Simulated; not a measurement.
# Mn2Zn6VF3, BLYP: a self-consistent calculation at fixed positions

Program: an electronic-structure code (development build), plane waves with its own PAW datasets. The cell is a stack of two films. It was generated, and needn't be a real material.

## Input

Lengths are in Å, energies in eV and positions fractional. Keys for the starting density, mixing and convergence are left out.

```yaml
crystal:
  lattice:
    - [3.761482, 0.005547, -0.0013]
    - [0.005547, 3.719437, 0.005879]
    - [-0.004243, 0.019183, 12.196858]
  atoms:
    - { symbol: Mn, position: [0.784579, 0.481033, 0.232297] }
    - { symbol: Mn, position: [0.797055, 0.488568, 0.536132] }
    - { symbol: Zn, position: [0.770993, 0.010196, 0.076439] }
    - { symbol: Zn, position: [0.730384, 0.967803, 0.399654] }
    - { symbol: Zn, position: [0.284145, 0.991722, 0.236761] }
    - { symbol: Zn, position: [0.237511, 0.993492, 0.529043] }
    - { symbol: Zn, position: [0.228309, 0.498937, 0.073211] }
    - { symbol: Zn, position: [0.267438, 0.440591, 0.382479] }
    - { symbol: V, position: [0.008105, 0.328158, 0.88692] }
    - { symbol: F, position: [0.959048, 0.778314, 0.887858] }
    - { symbol: F, position: [0.967549, 0.296192, 0.727413] }
    - { symbol: F, position: [0.489988, 0.280734, 0.879342] }
kpoints:
  mp_grid: { grid: [5, 5, 2], shift: [0.0, 0.0, 0.5] }
magnetization:
  spin_polarized: false
scf:
  occupations: { method: fermi_dirac }
  lower_state_search: "off"
hamiltonian:
  pseudopotentials: { kind: paw }
  xc: blyp
basis:
  ecutwfc: 420
```

## Result

- Free energy: -33131.6880 eV per cell, -2760.9740 eV per atom (its zero depends on the PAW datasets)
- Energy extrapolated to zero smearing: -33131.4640 eV per cell
- Valence electrons: 136
- k-points at the start of the run: 25
- Spin: not polarised

Electrons near each atom are the smooth valence density's integral over a sphere (radii in Å: Mn 1.40, Zn 1.40, V 1.40, F 0.96). The spheres may overlap, only waves up to 11 Å⁻¹ are summed, and the values aren't ionic charges.

| Atom | Electrons |
|---|---|
| Mn 1 | 14.53 |
| Mn 2 | 14.34 |
| Zn 3 | 11.40 |
| Zn 4 | 11.72 |
| Zn 5 | 11.55 |
| Zn 6 | 11.48 |
| Zn 7 | 11.48 |
| Zn 8 | 11.70 |
| V 9 | 13.59 |
| F 10 | 6.84 |
| F 11 | 6.67 |
| F 12 | 6.79 |

Long-wave Fourier components of the smooth valence density, as its integral over the cell times exp(-iG·r), in electrons:

| h k l | d, Å | Re | Im |
|---|---|---|---|
| 0 0 1 | 12.197 | -1.62 | -21.8 |
| 0 0 2 | 6.098 | 12.1 | 11.4 |
| 0 0 3 | 4.066 | -21.9 | 9.77 |
| 1 0 0 | 3.761 | 20.2 | 5.99 |
| 0 1 0 | 3.719 | -10.4 | -17.7 |
| 1 0 -1 | 3.595 | 7.01 | -13.5 |
| 1 0 1 | 3.594 | 5.53 | 10.4 |
| 0 1 1 | 3.561 | 6.29 | -7.45 |
| 0 1 -1 | 3.554 | -11.4 | -1.53 |
| 1 0 -2 | 3.203 | -1.94 | -1.13 |
| 1 0 2 | 3.200 | 3.23 | 0.81 |
| 0 1 2 | 3.180 | 9.49 | 3.54 |
| 0 1 -2 | 3.171 | -3.73 | 6.23 |
| 0 0 4 | 3.049 | -3.55 | -8.45 |

This state isn't known to be the ground state.
